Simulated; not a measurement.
# Cs2Y2Cd2Se6, PBE: a self-consistent calculation at fixed positions

Program: an electronic-structure code (development build), plane waves with its own PAW datasets. The cell is disordered. It was generated, and needn't be a real material.

## Input

Lengths are in Å, energies in eV and positions fractional. Keys for the starting density, mixing and convergence are left out.

```yaml
crystal:
  lattice:
    - [8.027164, 0.498178, 0.205429]
    - [-1.064115, 6.866802, 0.691191]
    - [0.604951, -1.236769, 7.088612]
  atoms:
    - { symbol: Cs, position: [0.892616, 0.791632, 0.627598] }
    - { symbol: Cs, position: [0.478163, 0.966841, 0.384958] }
    - { symbol: "Y", position: [0.956807, 0.321095, 0.877654] }
    - { symbol: "Y", position: [0.535646, 0.376935, 0.788667] }
    - { symbol: Cd, position: [0.128962, 0.676638, 0.186462] }
    - { symbol: Cd, position: [0.40169, 0.438965, 0.261817] }
    - { symbol: Se, position: [0.539825, 0.916824, 0.902861] }
    - { symbol: Se, position: [0.899862, 0.95428, 0.106953] }
    - { symbol: Se, position: [0.713597, 0.613943, 0.113412] }
    - { symbol: Se, position: [0.269816, 0.593277, 0.623021] }
    - { symbol: Se, position: [0.814147, 0.314133, 0.456903] }
    - { symbol: Se, position: [0.210126, 0.943764, 0.909509] }
kpoints:
  mp_grid: { grid: [3, 3, 3], shift: [0.5, 0.0, 0.5] }
magnetization:
  spin_polarized: false
scf:
  occupations: { method: gaussian, width: 0.0254 }
  lower_state_search: "off"
hamiltonian:
  pseudopotentials: { kind: paw }
  xc: pbe
basis:
  ecutwfc: 420
```

## Result

- Free energy: -68368.0010 eV per cell, -5697.3334 eV per atom (its zero depends on the PAW datasets)
- Energy extrapolated to zero smearing: -68368.0006 eV per cell
- Valence electrons: 176
- k-points at the start of the run: 14
- Spin: not polarised

Electrons near each atom are the smooth valence density's integral over a sphere (radii in Å: Cs 1.40, Y 1.40, Cd 1.40, Se 1.40). The spheres may overlap, only waves up to 11 Å⁻¹ are summed, and the values aren't ionic charges.

| Atom | Electrons |
|---|---|
| Cs 1 | 6.69 |
| Cs 2 | 6.70 |
| Y 3 | 8.60 |
| Y 4 | 8.63 |
| Cd 5 | 18.64 |
| Cd 6 | 18.63 |
| Se 7 | 14.86 |
| Se 8 | 14.90 |
| Se 9 | 14.88 |
| Se 10 | 14.89 |
| Se 11 | 14.82 |
| Se 12 | 14.84 |

Long-wave Fourier components of the smooth valence density, as its integral over the cell times exp(-iG·r), in electrons:

| h k l | d, Å | Re | Im |
|---|---|---|---|
| 1 0 0 | 7.980 | -2.13 | -4.41 |
| 0 0 1 | 7.165 | 26.8 | -15.7 |
| 0 1 0 | 6.936 | -15.3 | 24.2 |
| 1 0 1 | 5.591 | 9.08 | -3.88 |
| 1 -1 0 | 5.458 | -9.29 | 0.03 |
| 0 1 -1 | 5.184 | 18.2 | 3.46 |
| 1 0 -1 | 5.105 | 0.14 | 6.93 |
| 1 1 0 | 5.037 | 27.6 | 14.4 |
| 0 1 1 | 4.804 | 33.2 | 39.4 |
| 1 -1 1 | 4.623 | 12.7 | -28.5 |
| 1 1 1 | 4.125 | 11.1 | -19.1 |
| 1 1 -1 | 4.116 | -31.7 | -3.70 |
| 1 -1 -1 | 4.107 | 21.8 | 3.75 |
| 2 0 0 | 3.990 | -6.96 | 12.0 |

This state isn't known to be the ground state.
